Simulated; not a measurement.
# S8Pd4Ag2Ge2, r2SCAN: a self-consistent calculation at fixed positions

Program: an electronic-structure code (development build), plane waves with its own PAW datasets. The cell is a known structure type with other elements put in, then strained and with its atoms displaced. It was generated, and needn't be a real material.

## Input

Lengths are in Å, energies in eV and positions fractional. Keys for the starting density, mixing and convergence are left out.

```yaml
crystal:
  lattice:
    - [7.63812, 0.037838, 0.134779]
    - [0.032245, 6.349812, 0.150032]
    - [0.110371, 0.144173, 6.640611]
  atoms:
    - { symbol: S, position: [0.23273, 0.346027, 0.355002] }
    - { symbol: S, position: [0.279008, 0.678054, 0.866181] }
    - { symbol: S, position: [0.762481, 0.340058, 0.370125] }
    - { symbol: S, position: [0.737916, 0.670035, 0.81921] }
    - { symbol: S, position: [0.967589, 0.204004, 0.825185] }
    - { symbol: S, position: [0.50231, 0.816361, 0.3609] }
    - { symbol: Pd, position: [0.247313, 0.325865, 0.017876] }
    - { symbol: Pd, position: [0.246126, 0.687481, 0.491254] }
    - { symbol: Pd, position: [0.734565, 0.339061, 0.999793] }
    - { symbol: Pd, position: [0.762088, 0.65374, 0.503556] }
    - { symbol: S, position: [0.02455, 0.879085, 0.395609] }
    - { symbol: S, position: [0.483635, 0.144566, 0.929859] }
    - { symbol: Ag, position: [0.014691, 0.842624, 0.994472] }
    - { symbol: Ag, position: [0.496817, 0.160773, 0.501628] }
    - { symbol: Ge, position: [0.99405, 0.154248, 0.502477] }
    - { symbol: Ge, position: [0.507175, 0.785024, 0.005196] }
kpoints:
  mp_grid: { grid: [3, 3, 3], shift: [0.5, 0.0, 0.0] }
magnetization:
  spin_polarized: false
scf:
  occupations: { method: fermi_dirac }
  lower_state_search: "off"
hamiltonian:
  pseudopotentials: { kind: paw }
  xc: r2scan
basis:
  ecutwfc: 500
```

## Result

- Free energy: -59003.8875 eV per cell, -3687.7430 eV per atom (its zero depends on the PAW datasets)
- Energy extrapolated to zero smearing: -59003.7246 eV per cell
- Valence electrons: 186
- k-points at the start of the run: 14
- Spin: not polarised

Electrons near each atom are the smooth valence density's integral over a sphere (radii in Å: S 1.32, Pd 1.40, Ag 1.40, Ge 1.40). The spheres may overlap, only waves up to 11 Å⁻¹ are summed, and the values aren't ionic charges.

| Atom | Electrons |
|---|---|
| S 1 | 5.50 |
| S 2 | 5.55 |
| S 3 | 5.55 |
| S 4 | 5.66 |
| S 5 | 5.51 |
| S 6 | 5.48 |
| Pd 7 | 17.47 |
| Pd 8 | 17.56 |
| Pd 9 | 17.41 |
| Pd 10 | 17.64 |
| S 11 | 5.90 |
| S 12 | 5.50 |
| Ag 13 | 18.04 |
| Ag 14 | 18.07 |
| Ge 15 | 13.70 |
| Ge 16 | 13.28 |

Long-wave Fourier components of the smooth valence density, as its integral over the cell times exp(-iG·r), in electrons:

| h k l | d, Å | Re | Im |
|---|---|---|---|
| 1 0 0 | 7.635 | -0.24 | -1.18 |
| 0 0 1 | 6.632 | -1.51 | -1.38 |
| 0 1 0 | 6.345 | -2.92 | 1.63 |
| 1 0 1 | 5.093 | -2.89 | 0.19 |
| 1 0 -1 | 4.925 | 6.84 | -4.00 |
| 1 1 0 | 4.901 | 6.98 | -0.32 |
| 1 -1 0 | 4.859 | 1.42 | -9.73 |
| 0 1 1 | 4.692 | -6.56 | -4.44 |
| 0 1 -1 | 4.485 | -1.36 | -5.45 |
| 1 1 1 | 4.053 | 7.36 | 1.44 |
| 1 -1 -1 | 3.944 | 6.30 | 2.33 |
| 1 -1 1 | 3.896 | 8.77 | 2.55 |
| 1 1 -1 | 3.839 | 3.62 | -0.60 |
| 2 0 0 | 3.817 | -3.69 | -2.44 |

This state isn't known to be the ground state.
